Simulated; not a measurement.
# Cr2N2, a composed functional +U: a self-consistent calculation at fixed positions

Program: an electronic-structure code (development build), plane waves with its own PAW datasets. The cell is a known structure type with other elements put in, at an estimated volume. It was generated, and needn't be a real material.

## Input

Lengths are in Å, energies in eV and positions fractional. Keys for the starting density, mixing and convergence are left out.

```yaml
crystal:
  lattice:
    - [2.947241, 0.0, 0.0]
    - [-1.47362, 2.552389, 0.0]
    - [0.0, 0.0, 4.801211]
  atoms:
    - { symbol: Cr, position: [0.6667, 0.3333, 0.0], spin: 3.0 }
    - { symbol: Cr, position: [0.3334, 0.6667, 0.5], spin: -3.0 }
    - { symbol: "N", position: [0.6667, 0.3333, 0.377] }
    - { symbol: "N", position: [0.3334, 0.6667, 0.877] }
kpoints:
  mp_grid: { grid: [7, 7, 4], shift: [0.0, 0.0, 0.5] }
magnetization:
  spin_polarized: true
scf:
  occupations: { method: gaussian, width: 0.1417 }
hamiltonian:
  pseudopotentials: { kind: paw }
  xc: { exchange: r2scan, correlation: pbesol }
  hubbard:
    projectors: all-electron-ortho-atomic
    sites: [{ species: Cr, l: d, u: 2.96, j: 0.84 }]
basis:
  ecutwfc: 500
```

## Result

- Free energy: -7542.7515 eV per cell, -1885.6879 eV per atom (its zero depends on the PAW datasets)
- Energy extrapolated to zero smearing: -7542.7458 eV per cell
- Valence electrons: 38
- k-points at the start of the run: 56
- Spin: collinear
- Total spin moment of the cell: about 0.0 μB

Electrons near each atom are the smooth valence density's integral over a sphere (radii in Å: Cr 1.40, N 1.02). The spheres may overlap, only waves up to 11 Å⁻¹ are summed, and the values aren't ionic charges. The spin moments are the program's own, from other spheres that don't overlap.

| Atom | Electrons | Spin moment, μB |
|---|---|---|
| Cr 1 | 15.25 | 1.63 |
| Cr 2 | 15.25 | -1.63 |
| N 3 | 5.46 | 0.06 |
| N 4 | 5.46 | -0.06 |

Long-wave Fourier components of the smooth valence density, as the integral over the cell of the density times exp(-iG·r), in electrons:

| h k l | d, Å | Re | Im |
|---|---|---|---|
| 0 1 0 | 2.552 | -11.4 | 0.00 |
| 1 -1 0 | 2.552 | -11.4 | 0.00 |
| 1 0 0 | 2.552 | -11.4 | 0.00 |
| 0 0 2 | 2.401 | 16.0 | 5.68 |
| 0 1 1 | 2.254 | -3.17 | -9.76 |
| 0 1 -1 | 2.254 | 3.17 | -9.76 |
| 1 -1 1 | 2.254 | -3.18 | -9.76 |
| 1 -1 -1 | 2.254 | 3.17 | -9.76 |
| 1 0 1 | 2.254 | 3.18 | 9.76 |
| 1 0 -1 | 2.254 | -3.17 | 9.76 |
| 0 1 2 | 1.749 | -5.72 | -1.61 |
| 0 1 -2 | 1.749 | -5.72 | 1.61 |
| 1 -1 2 | 1.749 | -5.73 | -1.61 |
| 1 -1 -2 | 1.749 | -5.73 | 1.61 |

This state isn't known to be the ground state.
